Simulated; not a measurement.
# Nb2H4Ho3N3, r2SCAN: a self-consistent calculation at fixed positions

Program: an electronic-structure code (development build), plane waves with its own PAW datasets. The cell is a stack of two films. It was generated, and needn't be a real material.

## Input

Lengths are in Å, energies in eV and positions fractional. Keys for the starting density, mixing and convergence are left out.

```yaml
crystal:
  lattice:
    - [3.288831, 0.011681, -0.026077]
    - [1.654531, 2.920151, -0.027743]
    - [-0.113513, -0.073911, 14.332242]
  atoms:
    - { symbol: Nb, position: [0.928469, 0.163203, 0.141931] }
    - { symbol: Nb, position: [0.239869, 0.523929, 0.313663] }
    - { symbol: H, position: [0.907294, 0.244215, 0.015659] }
    - { symbol: H, position: [0.166391, 0.529755, 0.177216] }
    - { symbol: H, position: [0.577293, 0.844378, 0.089557] }
    - { symbol: H, position: [0.96445, 0.148387, 0.274079] }
    - { symbol: Ho, position: [0.872217, 0.714016, 0.502026] }
    - { symbol: Ho, position: [0.088569, 0.200554, 0.686507] }
    - { symbol: Ho, position: [0.467402, 0.453851, 0.901093] }
    - { symbol: "N", position: [0.155864, 0.088767, 0.402728] }
    - { symbol: "N", position: [0.453066, 0.442266, 0.597053] }
    - { symbol: "N", position: [0.822179, 0.785715, 0.810525] }
kpoints:
  mp_grid: { grid: [6, 6, 2], shift: [0.5, 0.0, 0.0] }
magnetization:
  spin_polarized: false
scf:
  occupations: { method: fermi_dirac, width: 0.0365 }
  lower_state_search: standard
hamiltonian:
  pseudopotentials: { kind: paw }
  xc: r2scan
basis:
  ecutwfc: 500
```

## Result

- Free energy: -44337.8419 eV per cell, -3694.8202 eV per atom (its zero depends on the PAW datasets)
- Energy extrapolated to zero smearing: -44337.7372 eV per cell
- Valence electrons: 108
- k-points at the start of the run: 36
- Spin: not polarised

Electrons near each atom are the smooth valence density's integral over a sphere (radii in Å: Nb 1.40, H 0.66, Ho 1.40, N 1.02). The spheres may overlap, only waves up to 11 Å⁻¹ are summed, and the values aren't ionic charges.

| Atom | Electrons |
|---|---|
| Nb 1 | 11.45 |
| Nb 2 | 11.53 |
| H 3 | 0.73 |
| H 4 | 0.77 |
| H 5 | 0.67 |
| H 6 | 0.77 |
| Ho 7 | 19.33 |
| Ho 8 | 19.19 |
| Ho 9 | 19.13 |
| N 10 | 4.95 |
| N 11 | 5.04 |
| N 12 | 4.85 |

Long-wave Fourier components of the smooth valence density, as its integral over the cell times exp(-iG·r), in electrons:

| h k l | d, Å | Re | Im |
|---|---|---|---|
| 0 0 1 | 14.330 | -12.9 | 11.8 |
| 0 0 2 | 7.165 | 1.20 | 2.64 |
| 0 0 3 | 4.777 | -7.40 | 7.98 |
| 0 0 4 | 3.583 | -9.86 | 14.1 |
| 0 1 0 | 2.914 | -14.2 | -8.35 |
| 1 1 0 | 2.873 | 3.30 | 3.38 |
| 0 0 5 | 2.866 | -35.6 | 2.76 |
| 0 1 -1 | 2.861 | -10.4 | -8.09 |
| 1 0 0 | 2.856 | 14.7 | -4.17 |
| 0 1 1 | 2.850 | 2.87 | -14.4 |
| 1 1 -1 | 2.827 | 15.4 | 1.83 |
| 1 1 1 | 2.806 | 27.1 | -1.95 |
| 1 0 -1 | 2.805 | -18.5 | 3.95 |
| 1 0 1 | 2.796 | -18.2 | -4.23 |

This state isn't known to be the ground state.
